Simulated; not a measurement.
# O4I2Bi2Ba2, a composed functional: a self-consistent calculation at fixed positions

Program: an electronic-structure code (development build), plane waves with its own PAW datasets. The cell is disordered. It was generated, and needn't be a real material.

## Input

Lengths are in Å, energies in eV and positions fractional. Keys for the starting density, mixing and convergence are left out.

```yaml
crystal:
  lattice:
    - [5.775391, -0.932419, 2.038816]
    - [-0.458456, 7.542386, 0.714036]
    - [0.849837, -1.550459, 5.898059]
  atoms:
    - { symbol: O, position: [0.012492, 0.263806, 0.179732] }
    - { symbol: O, position: [0.860163, 0.352037, 0.818621] }
    - { symbol: O, position: [0.323691, 0.046375, 0.471833] }
    - { symbol: O, position: [0.644094, 0.568012, 0.037433] }
    - { symbol: I, position: [0.746404, 0.998092, 0.373196] }
    - { symbol: I, position: [0.878353, 0.030396, 0.777462] }
    - { symbol: Bi, position: [0.29585, 0.340479, 0.740951] }
    - { symbol: Bi, position: [0.433332, 0.222089, 0.113108] }
    - { symbol: Ba, position: [0.25393, 0.806286, 0.864625] }
    - { symbol: Ba, position: [0.882429, 0.602654, 0.496818] }
kpoints:
  mp_grid: { grid: [4, 3, 4], shift: [0.0, 0.0, 0.0] }
magnetization:
  spin_polarized: false
scf:
  occupations: { method: fermi_dirac, width: 0.0562 }
  lower_state_search: "off"
hamiltonian:
  pseudopotentials: { kind: paw }
  xc: { exchange: r2scan, correlation: pbesol }
basis:
  ecutwfc: 500
```

## Result

- Free energy: -54148.1451 eV per cell, -5414.8145 eV per atom (its zero depends on the PAW datasets)
- Energy extrapolated to zero smearing: -54148.1152 eV per cell
- Valence electrons: 108
- k-points at the start of the run: 26
- Spin: not polarised

Electrons near each atom are the smooth valence density's integral over a sphere (radii in Å: O 0.95, I 1.40, Bi 1.40, Ba 1.40). The spheres may overlap, only waves up to 11 Å⁻¹ are summed, and the values aren't ionic charges.

| Atom | Electrons |
|---|---|
| O 1 | 5.52 |
| O 2 | 5.47 |
| O 3 | 5.54 |
| O 4 | 5.37 |
| I 5 | 15.12 |
| I 6 | 15.16 |
| Bi 7 | 12.67 |
| Bi 8 | 12.61 |
| Ba 9 | 7.36 |
| Ba 10 | 7.32 |

Long-wave Fourier components of the smooth valence density, as the integral over the cell of the density times exp(-iG·r), in electrons:

| h k l | d, Å | Re | Im |
|---|---|---|---|
| 0 1 0 | 7.437 | 18.4 | -24.3 |
| 1 0 0 | 5.397 | 3.59 | 9.10 |
| 0 0 1 | 5.370 | 3.28 | 10.5 |
| 1 0 1 | 5.209 | 1.55 | 3.99 |
| 1 -1 1 | 4.733 | -3.02 | 0.44 |
| 1 -1 0 | 4.612 | 12.8 | 6.78 |
| 0 1 -1 | 4.570 | -10.7 | -4.08 |
| 0 1 1 | 4.165 | -10.6 | -12.2 |
| 1 1 0 | 4.159 | -4.94 | 14.1 |
| 1 1 1 | 3.916 | 10.4 | 5.47 |
| 0 2 0 | 3.719 | 8.91 | -0.78 |
| 1 -2 1 | 3.360 | -5.61 | -6.21 |
| 1 -2 0 | 3.230 | -3.76 | 23.8 |
| 0 2 -1 | 3.207 | -6.06 | -0.34 |

This state isn't known to be the ground state.
